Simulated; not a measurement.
# S2Bi, PBE: a self-consistent calculation at fixed positions

Program: an electronic-structure code (development build), plane waves with its own PAW datasets. The cell is a known structure type with other elements put in, then strained and with its atoms displaced. It was generated, and needn't be a real material.

## Input

Lengths are in Å, energies in eV and positions fractional. Keys for the starting density, mixing and convergence are left out.

```yaml
crystal:
  lattice:
    - [0.070907, 4.751995, -0.013263]
    - [4.685512, 0.070907, 0.035645]
    - [2.351291, 2.421467, -3.47313]
  atoms:
    - { symbol: S, position: [0.741897, 0.249715, 0.542762] }
    - { symbol: S, position: [0.271856, 0.774723, 0.491287] }
    - { symbol: Bi, position: [0.050362, 0.932514, 0.0201] }
kpoints:
  mp_grid: { grid: [5, 5, 5], shift: [0.5, 0.5, 0.0] }
magnetization:
  spin_polarized: false
scf:
  occupations: { method: methfessel_paxton, width: 0.2796 }
  lower_state_search: "off"
hamiltonian:
  pseudopotentials: { kind: paw }
  xc: pbe
basis:
  ecutwfc: 420
```

## Result

- Free energy: -14200.2872 eV per cell, -4733.4291 eV per atom (its zero depends on the PAW datasets)
- Energy extrapolated to zero smearing: -14200.2861 eV per cell
- Valence electrons: 27
- k-points at the start of the run: 63
- Spin: not polarised

Electrons near each atom are the smooth valence density's integral over a sphere (radii in Å: S 1.32, Bi 1.40). The spheres may overlap, only waves up to 11 Å⁻¹ are summed, and the values aren't ionic charges.

| Atom | Electrons |
|---|---|
| S 1 | 5.15 |
| S 2 | 5.15 |
| Bi 3 | 12.62 |

Long-wave Fourier components of the smooth valence density, as its integral over the cell times exp(-iG·r), in electrons:

| h k l | d, Å | Re | Im |
|---|---|---|---|
| 1 0 1 | 3.936 | 8.44 | -4.12 |
| 0 1 0 | 3.915 | 9.55 | 3.95 |
| 1 0 0 | 3.914 | 8.66 | -2.99 |
| 0 1 1 | 3.860 | 9.90 | 2.69 |
| 0 0 1 | 3.484 | 2.52 | -0.45 |
| 1 1 1 | 3.386 | 2.66 | 1.26 |
| 1 -1 0 | 3.286 | 0.28 | -6.01 |
| 1 1 0 | 2.437 | 9.24 | 0.28 |
| 1 1 2 | 2.420 | 8.94 | -1.90 |
| 1 -1 1 | 2.409 | 7.03 | -4.81 |
| 2 0 1 | 2.375 | 7.28 | -4.64 |
| 1 -1 -1 | 2.373 | 7.77 | -2.97 |
| 0 2 1 | 2.342 | 7.16 | 3.06 |
| 0 1 -1 | 2.094 | 3.64 | 2.45 |

This state isn't known to be the ground state.
